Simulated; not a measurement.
# ZnTl2Cl6, revPBE: a self-consistent calculation at fixed positions

Program: an electronic-structure code (development build), plane waves with its own PAW datasets. The cell is a known structure type with other elements put in, at an estimated volume. It was generated, and needn't be a real material.

## Input

Lengths are in Å, energies in eV and positions fractional. Keys for the starting density, mixing and convergence are left out.

```yaml
crystal:
  lattice:
    - [0.0, 4.994767, 4.994767]
    - [4.994767, 0.0, 4.994767]
    - [4.994767, 4.994767, 0.0]
  atoms:
    - { symbol: Zn, position: [0.0, 0.0, 0.0] }
    - { symbol: Tl, position: [0.25, 0.25, 0.25] }
    - { symbol: Tl, position: [0.75, 0.75, 0.75] }
    - { symbol: Cl, position: [0.755, 0.245, 0.245] }
    - { symbol: Cl, position: [0.245, 0.755, 0.245] }
    - { symbol: Cl, position: [0.245, 0.755, 0.755] }
    - { symbol: Cl, position: [0.755, 0.245, 0.755] }
    - { symbol: Cl, position: [0.245, 0.245, 0.755] }
    - { symbol: Cl, position: [0.755, 0.755, 0.245] }
kpoints:
  mp_grid: { grid: [3, 3, 3], shift: [0.0, 0.0, 0.0] }
magnetization:
  spin_polarized: false
scf:
  occupations: { method: fermi_dirac, width: 0.0866 }
  lower_state_search: "off"
hamiltonian:
  pseudopotentials: { kind: paw }
  xc: revpbe
basis:
  ecutwfc: 420
```

## Result

- Free energy: -32731.7267 eV per cell, -3636.8585 eV per atom (its zero depends on the PAW datasets)
- Energy extrapolated to zero smearing: -32731.5703 eV per cell
- Valence electrons: 80
- k-points at the start of the run: 4
- Spin: not polarised

Electrons near each atom are the smooth valence density's integral over a sphere (radii in Å: Zn 1.40, Tl 1.40, Cl 1.28). The spheres may overlap, only waves up to 11 Å⁻¹ are summed, and the values aren't ionic charges.

| Atom | Electrons |
|---|---|
| Zn 1 | 11.18 |
| Tl 2 | 11.09 |
| Tl 3 | 11.09 |
| Cl 4 | 6.11 |
| Cl 5 | 6.11 |
| Cl 6 | 6.11 |
| Cl 7 | 6.11 |
| Cl 8 | 6.11 |
| Cl 9 | 6.11 |

Long-wave Fourier components of the smooth valence density, as its integral over the cell times exp(-iG·r), in electrons:

| h k l | d, Å | Re | Im |
|---|---|---|---|
| 0 1 0 | 5.768 | 11.6 | 0.00 |
| 1 0 0 | 5.768 | 11.6 | 0.00 |
| 1 1 1 | 5.768 | 11.6 | 0.00 |
| 0 0 1 | 5.768 | 11.6 | 0.00 |
| 0 1 1 | 4.995 | 1.29 | 0.00 |
| 1 0 1 | 4.995 | 1.29 | 0.00 |
| 1 1 0 | 4.995 | 1.29 | 0.00 |
| 0 1 -1 | 3.532 | 16.5 | 0.00 |
| 1 0 -1 | 3.532 | 16.5 | 0.00 |
| 1 2 1 | 3.532 | 16.5 | 0.00 |
| 1 -1 0 | 3.532 | 16.5 | 0.00 |
| 2 1 1 | 3.532 | 16.5 | 0.00 |
| 1 1 2 | 3.532 | 16.5 | 0.00 |
| 0 2 1 | 3.012 | 8.12 | 0.00 |

This state isn't known to be the ground state.
